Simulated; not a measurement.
# Ag2Ca2In4, PBE: a self-consistent calculation at fixed positions

Program: an electronic-structure code (development build), plane waves with its own PAW datasets. The cell is a known structure type with other elements put in, then strained and with its atoms displaced. It was generated, and needn't be a real material.

## Input

Lengths are in Å, energies in eV and positions fractional. Keys for the starting density, mixing and convergence are left out.

```yaml
crystal:
  lattice:
    - [4.63694, 0.108904, -0.079798]
    - [2.18755, -5.403918, 0.224583]
    - [0.133816, 0.368937, -7.485074]
  atoms:
    - { symbol: Ag, position: [0.788821, 0.444566, 0.740675] }
    - { symbol: Ag, position: [0.240097, 0.530013, 0.248462] }
    - { symbol: Ca, position: [0.053489, 0.882427, 0.761258] }
    - { symbol: Ca, position: [0.928524, 0.139856, 0.257824] }
    - { symbol: In, position: [0.390847, 0.278325, 0.950298] }
    - { symbol: In, position: [0.648146, 0.717767, 0.43482] }
    - { symbol: In, position: [0.666815, 0.708473, 0.022669] }
    - { symbol: In, position: [0.314812, 0.291448, 0.536758] }
kpoints:
  mp_grid: { grid: [4, 4, 3], shift: [0.5, 0.0, 0.5] }
magnetization:
  spin_polarized: false
scf:
  occupations: { method: fermi_dirac }
  lower_state_search: "off"
hamiltonian:
  pseudopotentials: { kind: paw }
  xc: pbe
basis:
  ecutwfc: 420
```

## Result

- Free energy: -41207.9207 eV per cell, -5150.9901 eV per atom (its zero depends on the PAW datasets)
- Energy extrapolated to zero smearing: -41207.8700 eV per cell
- Valence electrons: 110
- k-points at the start of the run: 24
- Spin: not polarised

Electrons near each atom are the smooth valence density's integral over a sphere (radii in Å: Ag 1.40, Ca 1.40, In 1.40). The spheres may overlap, only waves up to 11 Å⁻¹ are summed, and the values aren't ionic charges.

| Atom | Electrons |
|---|---|
| Ag 1 | 18.29 |
| Ag 2 | 18.27 |
| Ca 3 | 8.43 |
| Ca 4 | 8.44 |
| In 5 | 11.57 |
| In 6 | 11.50 |
| In 7 | 11.59 |
| In 8 | 11.57 |

Long-wave Fourier components of the smooth valence density, as its integral over the cell times exp(-iG·r), in electrons:

| h k l | d, Å | Re | Im |
|---|---|---|---|
| 0 0 1 | 7.456 | -0.10 | -0.09 |
| 0 1 0 | 5.435 | -30.5 | -3.40 |
| 0 1 -1 | 4.608 | -7.23 | 0.13 |
| 1 0 0 | 4.331 | -4.22 | 1.49 |
| 0 1 1 | 4.203 | 8.87 | 2.96 |
| 1 1 0 | 4.193 | -9.05 | 0.19 |
| 1 0 1 | 3.861 | -18.8 | 5.25 |
| 0 0 2 | 3.728 | -11.9 | 4.89 |
| 1 1 -1 | 3.668 | -14.2 | 3.14 |
| 1 1 1 | 3.642 | 17.9 | 3.26 |
| 1 0 -1 | 3.639 | 13.1 | -0.25 |
| 0 1 -2 | 3.222 | 14.2 | -0.11 |
| 0 1 2 | 2.945 | 7.94 | 3.99 |
| 1 0 2 | 2.925 | -29.2 | -3.21 |

This state isn't known to be the ground state.
